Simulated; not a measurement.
# S8Pd2P2Na2, r2SCAN: a self-consistent calculation at fixed positions

Program: an electronic-structure code (development build), plane waves with its own PAW datasets. The cell is strained, with displaced atoms. It was generated, and needn't be a real material.

## Input

Lengths are in Å, energies in eV and positions fractional. Keys for the starting density, mixing and convergence are left out.

```yaml
crystal:
  lattice:
    - [0.015727, 7.603911, 0.137994]
    - [7.2562, 0.015727, -0.009901]
    - [3.644249, 3.694335, -6.37553]
  atoms:
    - { symbol: S, position: [0.30129, 0.485599, 0.720982] }
    - { symbol: S, position: [0.485099, 0.976287, 0.724248] }
    - { symbol: S, position: [0.990336, 0.808351, 0.722471] }
    - { symbol: S, position: [0.797246, 0.285808, 0.716815] }
    - { symbol: S, position: [0.219026, 0.706978, 0.278501] }
    - { symbol: S, position: [0.011752, 0.217374, 0.277058] }
    - { symbol: S, position: [0.499195, 0.992474, 0.29864] }
    - { symbol: S, position: [0.713924, 0.509626, 0.278074] }
    - { symbol: Pd, position: [0.005904, 0.495408, 0.994535] }
    - { symbol: Pd, position: [0.496626, 0.981833, 0.016788] }
    - { symbol: P, position: [0.255258, 0.737709, 0.50844] }
    - { symbol: P, position: [0.735793, 0.26831, 0.506631] }
    - { symbol: Na, position: [0.262991, 0.250642, 0.486502] }
    - { symbol: Na, position: [0.759066, 0.752162, 0.492295] }
kpoints:
  mp_grid: { grid: [3, 3, 3], shift: [0.0, 0.0, 0.0] }
magnetization:
  spin_polarized: false
scf:
  occupations: { method: fermi_dirac, width: 0.0786 }
  lower_state_search: "off"
hamiltonian:
  pseudopotentials: { kind: paw }
  xc: r2scan
basis:
  ecutwfc: 500
```

## Result

- Free energy: -25721.6507 eV per cell, -1837.2608 eV per atom (its zero depends on the PAW datasets)
- Energy extrapolated to zero smearing: -25721.6506 eV per cell
- Valence electrons: 112
- k-points at the start of the run: 14
- Spin: not polarised

Electrons near each atom are the smooth valence density's integral over a sphere (radii in Å: S 1.32, Pd 1.40, P 1.39, Na 1.40). The spheres may overlap, only waves up to 11 Å⁻¹ are summed, and the values aren't ionic charges.

| Atom | Electrons |
|---|---|
| S 1 | 5.44 |
| S 2 | 5.26 |
| S 3 | 5.27 |
| S 4 | 5.42 |
| S 5 | 5.42 |
| S 6 | 5.31 |
| S 7 | 5.47 |
| S 8 | 5.48 |
| Pd 9 | 17.33 |
| Pd 10 | 17.32 |
| P 11 | 5.22 |
| P 12 | 5.21 |
| Na 13 | 8.15 |
| Na 14 | 8.14 |

Long-wave Fourier components of the smooth valence density, as the integral over the cell of the density times exp(-iG·r), in electrons:

| h k l | d, Å | Re | Im |
|---|---|---|---|
| 1 0 0 | 6.651 | -0.91 | -1.55 |
| 1 0 1 | 6.444 | 0.79 | 1.14 |
| 0 0 1 | 6.436 | 0.58 | -1.72 |
| 0 1 1 | 6.329 | 0.04 | 0.20 |
| 0 1 0 | 6.314 | -0.34 | 1.93 |
| 1 1 1 | 5.260 | -34.5 | 0.43 |
| 1 -1 0 | 5.237 | -33.7 | 2.36 |
| 1 1 0 | 4.119 | -35.0 | -2.19 |
| 1 -1 -1 | 4.117 | -35.1 | 2.49 |
| 1 1 2 | 4.028 | -36.1 | -1.12 |
| 1 -1 1 | 4.010 | -34.7 | 3.69 |
| 2 0 1 | 3.800 | 37.3 | -2.10 |
| 1 0 -1 | 3.796 | 1.44 | -2.66 |
| 0 1 2 | 3.698 | -0.13 | -2.21 |

This state isn't known to be the ground state.
